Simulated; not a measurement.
# Eu4Se8Ge2, a composed functional: a self-consistent calculation at fixed positions

Program: an electronic-structure code (development build), plane waves with its own PAW datasets. The cell is strained, with displaced atoms. It was generated, and needn't be a real material.

## Input

Lengths are in Å, energies in eV and positions fractional. Keys for the starting density, mixing and convergence are left out.

```yaml
crystal:
  lattice:
    - [6.956358, 0.047769, 0.134016]
    - [0.048391, 7.143887, -0.00131]
    - [-2.455919, -0.019402, 8.044708]
  atoms:
    - { symbol: Eu, position: [0.734595, 0.231481, 0.074345] }
    - { symbol: Eu, position: [0.248377, 0.699842, 0.946856] }
    - { symbol: Eu, position: [0.755703, 0.261634, 0.560081] }
    - { symbol: Eu, position: [0.229063, 0.713498, 0.448297] }
    - { symbol: Se, position: [0.101376, 0.293627, 0.39968] }
    - { symbol: Se, position: [0.916966, 0.767884, 0.648097] }
    - { symbol: Se, position: [0.109604, 0.304272, 0.928343] }
    - { symbol: Se, position: [0.910409, 0.790116, 0.090413] }
    - { symbol: Se, position: [0.548463, 0.531611, 0.255126] }
    - { symbol: Se, position: [0.511187, 0.037626, 0.735384] }
    - { symbol: Ge, position: [0.265502, 0.266496, 0.228754] }
    - { symbol: Ge, position: [0.73015, 0.750125, 0.808097] }
    - { symbol: Se, position: [0.470671, 0.989285, 0.257916] }
    - { symbol: Se, position: [0.48754, 0.453285, 0.743021] }
kpoints:
  mp_grid: { grid: [3, 3, 3], shift: [0.0, 0.0, 0.5] }
magnetization:
  spin_polarized: false
scf:
  occupations: { method: fermi_dirac }
  lower_state_search: "off"
hamiltonian:
  pseudopotentials: { kind: paw }
  xc: { exchange: pbe, correlation: lda }
basis:
  ecutwfc: 420
```

## Result

- Free energy: -88066.2371 eV per cell, -6290.4455 eV per atom (its zero depends on the PAW datasets)
- Energy extrapolated to zero smearing: -88065.4498 eV per cell
- Valence electrons: 224
- k-points at the start of the run: 14
- Spin: not polarised

Electrons near each atom are the smooth valence density's integral over a sphere (radii in Å: Eu 1.40, Se 1.40, Ge 1.40). The spheres may overlap, only waves up to 11 Å⁻¹ are summed, and the values aren't ionic charges.

| Atom | Electrons |
|---|---|
| Eu 1 | 14.70 |
| Eu 2 | 14.73 |
| Eu 3 | 14.72 |
| Eu 4 | 14.71 |
| Se 5 | 15.40 |
| Se 6 | 15.36 |
| Se 7 | 15.07 |
| Se 8 | 15.13 |
| Se 9 | 15.04 |
| Se 10 | 15.07 |
| Ge 11 | 13.32 |
| Ge 12 | 13.26 |
| Se 13 | 15.07 |
| Se 14 | 15.05 |

Long-wave Fourier components of the smooth valence density, as its integral over the cell times exp(-iG·r), in electrons:

| h k l | d, Å | Re | Im |
|---|---|---|---|
| 0 0 1 | 8.091 | 7.76 | -0.21 |
| 0 1 0 | 7.143 | -11.8 | -3.91 |
| 1 0 0 | 6.692 | -11.2 | -1.28 |
| 1 0 -1 | 6.030 | 26.0 | 2.16 |
| 0 1 -1 | 5.357 | 20.4 | 6.06 |
| 0 1 1 | 5.353 | -18.3 | 4.71 |
| 1 1 0 | 4.915 | -6.42 | 20.5 |
| 1 -1 0 | 4.853 | -0.84 | 3.50 |
| 1 1 -1 | 4.636 | 10.9 | 6.90 |
| 1 -1 -1 | 4.580 | 5.42 | 3.42 |
| 1 0 1 | 4.578 | -19.1 | 3.32 |
| 0 0 2 | 4.045 | -21.6 | -1.73 |
| 1 0 -2 | 3.977 | 15.7 | -7.84 |
| 1 1 1 | 3.869 | -23.8 | 6.16 |

This state isn't known to be the ground state.
